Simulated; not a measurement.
# O3PbTi, PBE: a self-consistent calculation at fixed positions

Program: an electronic-structure code (development build), plane waves with its own PAW datasets. The cell is strained, with displaced atoms. It was generated, and needn't be a real material.

## Input

Lengths are in Å, energies in eV and positions fractional. Keys for the starting density, mixing and convergence are left out.

```yaml
crystal:
  lattice:
    - [3.96894817, 0.00803079, 0.03343344]
    - [0.00803079, 3.97102142, -0.05135767]
    - [0.03541089, -0.05439527, 4.13575671]
  atoms:
    - { symbol: O, position: [0.45536135, 0.98773314, 0.61809601] }
    - { symbol: O, position: [0.00410125, 0.51032036, 0.58082548] }
    - { symbol: O, position: [0.50152973, 0.50804291, 0.10879655] }
    - { symbol: Pb, position: [0.96765136, 0.98893745, 0.98501924] }
    - { symbol: Ti, position: [0.44950687, 0.50946131, 0.52202825] }
kpoints:
  mp_grid: { grid: [5, 5, 4], shift: [0.5, 0.0, 0.5] }
magnetization:
  spin_polarized: false
scf:
  occupations: { method: fermi_dirac }
  lower_state_search: "off"
hamiltonian:
  pseudopotentials: { kind: paw }
  xc: pbe
basis:
  ecutwfc: 420
```

## Result

- Free energy: -16112.1810 eV per cell, -3222.4362 eV per atom (its zero depends on the PAW datasets)
- Energy extrapolated to zero smearing: -16112.1810 eV per cell
- Valence electrons: 44
- k-points at the start of the run: 50
- Spin: not polarised

Electrons near each atom are the smooth valence density's integral over a sphere (radii in Å: O 0.95, Pb 1.40, Ti 1.40). The spheres may overlap, only waves up to 11 Å⁻¹ are summed, and the values aren't ionic charges.

| Atom | Electrons |
|---|---|
| O 1 | 5.69 |
| O 2 | 5.73 |
| O 3 | 5.72 |
| Pb 4 | 11.81 |
| Ti 5 | 12.35 |

Long-wave Fourier components of the smooth valence density, as the integral over the cell of the density times exp(-iG·r), in electrons:

| h k l | d, Å | Re | Im |
|---|---|---|---|
| 0 0 1 | 4.134 | -3.50 | 4.82 |
| 0 1 0 | 3.970 | -4.36 | 2.16 |
| 1 0 0 | 3.969 | -3.95 | -2.33 |
| 0 1 -1 | 2.902 | 11.6 | -3.60 |
| 1 0 1 | 2.888 | 10.5 | 6.45 |
| 1 0 -1 | 2.839 | 8.16 | 2.81 |
| 0 1 1 | 2.827 | 10.7 | 2.99 |
| 1 1 0 | 2.813 | 9.25 | 2.24 |
| 1 -1 0 | 2.800 | 8.95 | 2.63 |
| 1 -1 1 | 2.352 | 9.20 | -5.98 |
| 1 1 -1 | 2.333 | 8.10 | 5.70 |
| 1 1 1 | 2.319 | 8.47 | -4.68 |
| 1 -1 -1 | 2.287 | 8.29 | 4.62 |
| 0 0 2 | 2.067 | 11.8 | -9.52 |

This state isn't known to be the ground state.
